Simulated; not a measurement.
# Cd2Sb2Ca, a composed functional: a self-consistent calculation at fixed positions

Program: an electronic-structure code (development build), plane waves with its own PAW datasets. The cell is strained, with displaced atoms. It was generated, and needn't be a real material.

## Input

Lengths are in Å, energies in eV and positions fractional. Keys for the starting density, mixing and convergence are left out.

```yaml
crystal:
  lattice:
    - [2.266724, 4.001013, -0.038729]
    - [-2.330794, 4.038004, -0.042255]
    - [0.005763, -0.076405, 7.35777]
  atoms:
    - { symbol: Cd, position: [0.344116, 0.348309, 0.609293] }
    - { symbol: Cd, position: [0.666978, 0.711945, 0.337827] }
    - { symbol: Sb, position: [0.384146, 0.357833, 0.236669] }
    - { symbol: Sb, position: [0.728453, 0.576882, 0.736542] }
    - { symbol: Ca, position: [0.972516, 0.04862, 0.016498] }
kpoints:
  mp_grid: { grid: [3, 3, 1], shift: [0, 0, 0] }
magnetization:
  spin_polarized: false
scf:
  occupations: { method: fermi_dirac }
hamiltonian:
  pseudopotentials: { kind: paw }
  xc: { exchange: pbe, correlation: pbe, exx: { coeff: 0.354 } }
basis:
  ecutwfc: 420
```

## Result

The hybrid ran on the mesh above. Its free energy and density were then corrected to a 5×5×3 mesh, by adding the change that a PBE run showed between the two meshes.

- Free energy: -31316.6489 eV per cell, -6263.3298 eV per atom (its zero depends on the PAW datasets)
- Valence electrons: 80
- k-points at the start of the run: 5
- Spin: not polarised

Electrons near each atom are the smooth valence density's integral over a sphere (radii in Å: Cd 1.40, Sb 1.40, Ca 1.40). The spheres may overlap, only waves up to 11 Å⁻¹ are summed, and the values aren't ionic charges.

| Atom | Electrons |
|---|---|
| Cd 1 | 18.85 |
| Cd 2 | 18.80 |
| Sb 3 | 13.39 |
| Sb 4 | 13.30 |
| Ca 5 | 8.40 |

Long-wave Fourier components of the smooth valence density, as its integral over the cell times exp(-iG·r), in electrons:

| h k l | d, Å | Re | Im |
|---|---|---|---|
| 0 0 1 | 7.357 | -15.3 | -4.82 |
| 1 1 0 | 4.019 | -14.6 | 3.61 |
| 0 1 0 | 4.018 | -23.0 | -3.11 |
| 1 0 0 | 3.963 | -19.5 | 5.35 |
| 0 0 2 | 3.678 | -18.0 | -6.19 |
| 1 1 -1 | 3.557 | 14.0 | -6.77 |
| 0 1 -1 | 3.543 | 7.45 | 4.51 |
| 0 1 1 | 3.510 | 21.7 | -6.80 |
| 1 0 -1 | 3.502 | 13.6 | -4.08 |
| 1 1 1 | 3.497 | 17.9 | -2.28 |
| 1 0 1 | 3.476 | 17.9 | 8.99 |
| 1 1 -2 | 2.741 | -7.93 | 9.41 |
| 0 1 -2 | 2.729 | 38.5 | -12.0 |
| 1 0 -2 | 2.708 | 32.6 | -10.1 |

This state isn't known to be the ground state.
